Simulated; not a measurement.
# Y4Sn2Zn10, PBEsol: a self-consistent calculation at fixed positions

Program: an electronic-structure code (development build), plane waves with its own PAW datasets. The cell is a known structure type with other elements put in, at an estimated volume. It was generated, and needn't be a real material.

## Input

Lengths are in Å, energies in eV and positions fractional. Keys for the starting density, mixing and convergence are left out.

```yaml
crystal:
  lattice:
    - [4.425768, 0.0, 0.0]
    - [2.212884, -8.146357, 0.0]
    - [0.0, 0.0, -8.88324]
  atoms:
    - { symbol: "Y", position: [0.79365, 0.4127, 0.75] }
    - { symbol: "Y", position: [0.20635, 0.5873, 0.25] }
    - { symbol: "Y", position: [0.0, 0.0, 0.0] }
    - { symbol: "Y", position: [0.0, 0.0, 0.5] }
    - { symbol: Sn, position: [0.44323, 0.11354, 0.75] }
    - { symbol: Sn, position: [0.55677, 0.88646, 0.25] }
    - { symbol: Zn, position: [0.18519, 0.62962, 0.89132] }
    - { symbol: Zn, position: [0.81481, 0.37038, 0.39132] }
    - { symbol: Zn, position: [0.81481, 0.37038, 0.10868] }
    - { symbol: Zn, position: [0.18519, 0.62962, 0.60868] }
    - { symbol: Zn, position: [0.3441, 0.3118, 0.98482] }
    - { symbol: Zn, position: [0.6559, 0.6882, 0.48482] }
    - { symbol: Zn, position: [0.6559, 0.6882, 0.01518] }
    - { symbol: Zn, position: [0.3441, 0.3118, 0.51518] }
    - { symbol: Zn, position: [0.60207, 0.79586, 0.75] }
    - { symbol: Zn, position: [0.39793, 0.20414, 0.25] }
kpoints:
  mp_grid: { grid: [4, 3, 2], shift: [0.0, 0.0, 0.5] }
magnetization:
  spin_polarized: false
scf:
  occupations: { method: fermi_dirac }
  lower_state_search: "off"
hamiltonian:
  pseudopotentials: { kind: paw }
  xc: pbesol
basis:
  ecutwfc: 420
```

## Result

- Free energy: -59896.3212 eV per cell, -3743.5201 eV per atom (its zero depends on the PAW datasets)
- Energy extrapolated to zero smearing: -59896.2457 eV per cell
- Valence electrons: 192
- k-points at the start of the run: 7
- Spin: not polarised

Electrons near each atom are the smooth valence density's integral over a sphere (radii in Å: Y 1.40, Sn 1.40, Zn 1.40). The spheres may overlap, only waves up to 11 Å⁻¹ are summed, and the values aren't ionic charges.

| Atom | Electrons |
|---|---|
| Y 1 | 8.93 |
| Y 2 | 8.93 |
| Y 3 | 8.76 |
| Y 4 | 8.76 |
| Sn 5 | 12.46 |
| Sn 6 | 12.46 |
| Zn 7 | 11.41 |
| Zn 8 | 11.41 |
| Zn 9 | 11.41 |
| Zn 10 | 11.41 |
| Zn 11 | 11.44 |
| Zn 12 | 11.44 |
| Zn 13 | 11.44 |
| Zn 14 | 11.44 |
| Zn 15 | 11.33 |
| Zn 16 | 11.33 |

Long-wave Fourier components of the smooth valence density, as its integral over the cell times exp(-iG·r), in electrons:

| h k l | d, Å | Re | Im |
|---|---|---|---|
| 0 1 0 | 8.146 | -19.7 | 0.00 |
| 0 1 1 | 6.004 | -11.9 | 0.00 |
| 0 1 -1 | 6.004 | 11.9 | 0.00 |
| 0 0 2 | 4.442 | 6.12 | 0.00 |
| 1 0 0 | 4.271 | -23.4 | 0.00 |
| 1 1 0 | 4.271 | -23.4 | 0.00 |
| 0 2 0 | 4.073 | -23.1 | 0.00 |
| 0 1 2 | 3.900 | -15.1 | 0.00 |
| 0 1 -2 | 3.900 | -15.1 | 0.00 |
| 1 0 1 | 3.849 | 7.72 | 0.00 |
| 1 0 -1 | 3.849 | -7.72 | 0.00 |
| 1 1 1 | 3.849 | -7.73 | 0.00 |
| 1 1 -1 | 3.849 | 7.73 | 0.00 |
| 0 2 1 | 3.703 | 18.5 | 0.00 |

This state isn't known to be the ground state.
